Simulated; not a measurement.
# Eu2In2As2, a composed functional: a self-consistent calculation at fixed positions

Program: an electronic-structure code (development build), plane waves with its own PAW datasets. The cell is a known structure type with other elements put in, then strained and with its atoms displaced. It was generated, and needn't be a real material.

## Input

Lengths are in Å, energies in eV and positions fractional. Keys for the starting density, mixing and convergence are left out.

```yaml
crystal:
  lattice:
    - [4.195546, 0.005663, -0.014344]
    - [0.005663, 4.1896, -0.005228]
    - [-0.029423, -0.010723, 8.585653]
  atoms:
    - { symbol: Eu, position: [0.245986, 0.237666, 0.687581] }
    - { symbol: Eu, position: [0.751344, 0.727866, 0.305411] }
    - { symbol: In, position: [0.20865, 0.255714, 0.024424] }
    - { symbol: In, position: [0.763954, 0.719816, 0.961567] }
    - { symbol: As, position: [0.263056, 0.285487, 0.319571] }
    - { symbol: As, position: [0.740654, 0.754808, 0.660023] }
kpoints:
  mp_grid: { grid: [4, 4, 2], shift: [0.0, 0.5, 0.5] }
magnetization:
  spin_polarized: false
scf:
  occupations: { method: fermi_dirac }
  lower_state_search: "off"
hamiltonian:
  pseudopotentials: { kind: paw }
  xc:
    exchange: { pbe: { weight: 1.0, kappa: 0.727, mu: 0.1832 } }
    correlation: pbesol
basis:
  ecutwfc: 420
```

## Result

- Free energy: -38299.2038 eV per cell, -6383.2006 eV per atom (its zero depends on the PAW datasets)
- Energy extrapolated to zero smearing: -38298.3422 eV per cell
- Valence electrons: 90
- k-points at the start of the run: 16
- Spin: not polarised

Electrons near each atom are the smooth valence density's integral over a sphere (radii in Å: Eu 1.40, In 1.40, As 1.40). The spheres may overlap, only waves up to 11 Å⁻¹ are summed, and the values aren't ionic charges.

| Atom | Electrons |
|---|---|
| Eu 1 | 14.78 |
| Eu 2 | 14.79 |
| In 3 | 11.65 |
| In 4 | 11.62 |
| As 5 | 14.24 |
| As 6 | 14.21 |

Long-wave Fourier components of the smooth valence density, as its integral over the cell times exp(-iG·r), in electrons:

| h k l | d, Å | Re | Im |
|---|---|---|---|
| 0 0 1 | 8.585 | -1.39 | -0.09 |
| 0 0 2 | 4.293 | -13.5 | -0.90 |
| 1 0 0 | 4.196 | 2.01 | 0.31 |
| 0 1 0 | 4.190 | -5.23 | 0.05 |
| 1 0 -1 | 3.780 | 5.86 | -1.03 |
| 0 1 -1 | 3.769 | 1.26 | -5.82 |
| 0 1 1 | 3.761 | -2.99 | 3.37 |
| 1 0 1 | 3.759 | 1.45 | -0.42 |
| 1 0 -2 | 3.011 | 4.66 | 1.81 |
| 0 1 -2 | 3.002 | 2.04 | 4.86 |
| 0 1 2 | 2.995 | -1.43 | -3.07 |
| 1 0 2 | 2.990 | 1.37 | 0.83 |
| 1 1 0 | 2.969 | -53.2 | -1.91 |
| 1 -1 0 | 2.961 | 53.0 | 0.55 |

This state isn't known to be the ground state.
